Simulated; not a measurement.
# Au2Bi2As2O10, r2SCAN: a self-consistent calculation at fixed positions

Program: an electronic-structure code (development build), plane waves with its own PAW datasets. The cell is a known structure type with other elements put in, at an estimated volume, with no exact symmetry. It was generated, and needn't be a real material.

## Input

Lengths are in Å, energies in eV and positions fractional. Keys for the starting density, mixing and convergence are left out.

```yaml
crystal:
  lattice:
    - [6.9216562, 0.12450946, -0.09920737]
    - [-2.42356802, 6.55518117, -0.02857725]
    - [-0.61562499, -2.01804511, 5.08763388]
  atoms:
    - { symbol: Au, position: [0.368387, 0.745158, 0.834918] }
    - { symbol: Au, position: [0.642646, 0.248269, 0.161598] }
    - { symbol: Bi, position: [0.224506, 0.968837, 0.401046] }
    - { symbol: Bi, position: [0.764229, 0.04992, 0.591229] }
    - { symbol: As, position: [0.187389, 0.399505, 0.165194] }
    - { symbol: As, position: [0.821026, 0.59776, 0.822305] }
    - { symbol: O, position: [0.500839, 0.051422, 0.776975] }
    - { symbol: O, position: [0.493748, 0.943392, 0.224459] }
    - { symbol: O, position: [0.219847, 0.627914, 0.409336] }
    - { symbol: O, position: [0.777312, 0.371127, 0.584304] }
    - { symbol: O, position: [0.242832, 0.420962, 0.852763] }
    - { symbol: O, position: [0.769398, 0.578846, 0.123638] }
    - { symbol: O, position: [0.914412, 0.207389, 0.103442] }
    - { symbol: O, position: [0.074474, 0.779487, 0.894539] }
    - { symbol: O, position: [0.339627, 0.280538, 0.256634] }
    - { symbol: O, position: [0.638952, 0.730611, 0.733046] }
kpoints:
  mp_grid: { grid: [3, 3, 4], shift: [0.0, 0.5, 0.5] }
magnetization:
  spin_polarized: false
scf:
  occupations: { method: fermi_dirac }
  lower_state_search: "off"
hamiltonian:
  pseudopotentials: { kind: paw }
  xc: r2scan
basis:
  ecutwfc: 500
```

## Result

- Free energy: -66548.7568 eV per cell, -4159.2973 eV per atom (its zero depends on the PAW datasets)
- Energy extrapolated to zero smearing: -66548.6401 eV per cell
- Valence electrons: 158
- k-points at the start of the run: 18
- Spin: not polarised

Electrons near each atom are the smooth valence density's integral over a sphere (radii in Å: Au 1.40, Bi 1.40, As 1.40, O 0.95). The spheres may overlap, only waves up to 11 Å⁻¹ are summed, and the values aren't ionic charges.

| Atom | Electrons |
|---|---|
| Au 1 | 18.05 |
| Au 2 | 18.04 |
| Bi 3 | 12.52 |
| Bi 4 | 12.62 |
| As 5 | 16.15 |
| As 6 | 16.24 |
| O 7 | 5.70 |
| O 8 | 5.70 |
| O 9 | 5.83 |
| O 10 | 5.92 |
| O 11 | 5.61 |
| O 12 | 5.65 |
| O 13 | 5.70 |
| O 14 | 5.77 |
| O 15 | 5.81 |
| O 16 | 5.67 |

Long-wave Fourier components of the smooth valence density, as its integral over the cell times exp(-iG·r), in electrons:

| h k l | d, Å | Re | Im |
|---|---|---|---|
| 1 0 0 | 6.312 | -13.1 | 0.30 |
| 0 1 0 | 6.113 | -4.31 | -1.27 |
| 1 -1 0 | 5.634 | -30.7 | 1.72 |
| 0 0 1 | 5.059 | 16.9 | 0.49 |
| 0 1 -1 | 4.909 | 18.0 | 2.09 |
| 1 0 -1 | 4.569 | 12.2 | 1.12 |
| 1 -1 1 | 3.999 | -8.11 | -0.40 |
| 1 1 -1 | 3.761 | -20.3 | 1.51 |
| 1 1 0 | 3.721 | -0.59 | 0.17 |
| 1 -1 -1 | 3.566 | 5.20 | 0.88 |
| 1 0 1 | 3.526 | -15.0 | -1.27 |
| 2 -1 0 | 3.401 | 35.2 | -7.86 |
| 0 1 1 | 3.330 | -53.3 | -1.22 |
| 1 -2 0 | 3.308 | -17.0 | -0.24 |

This state isn't known to be the ground state.
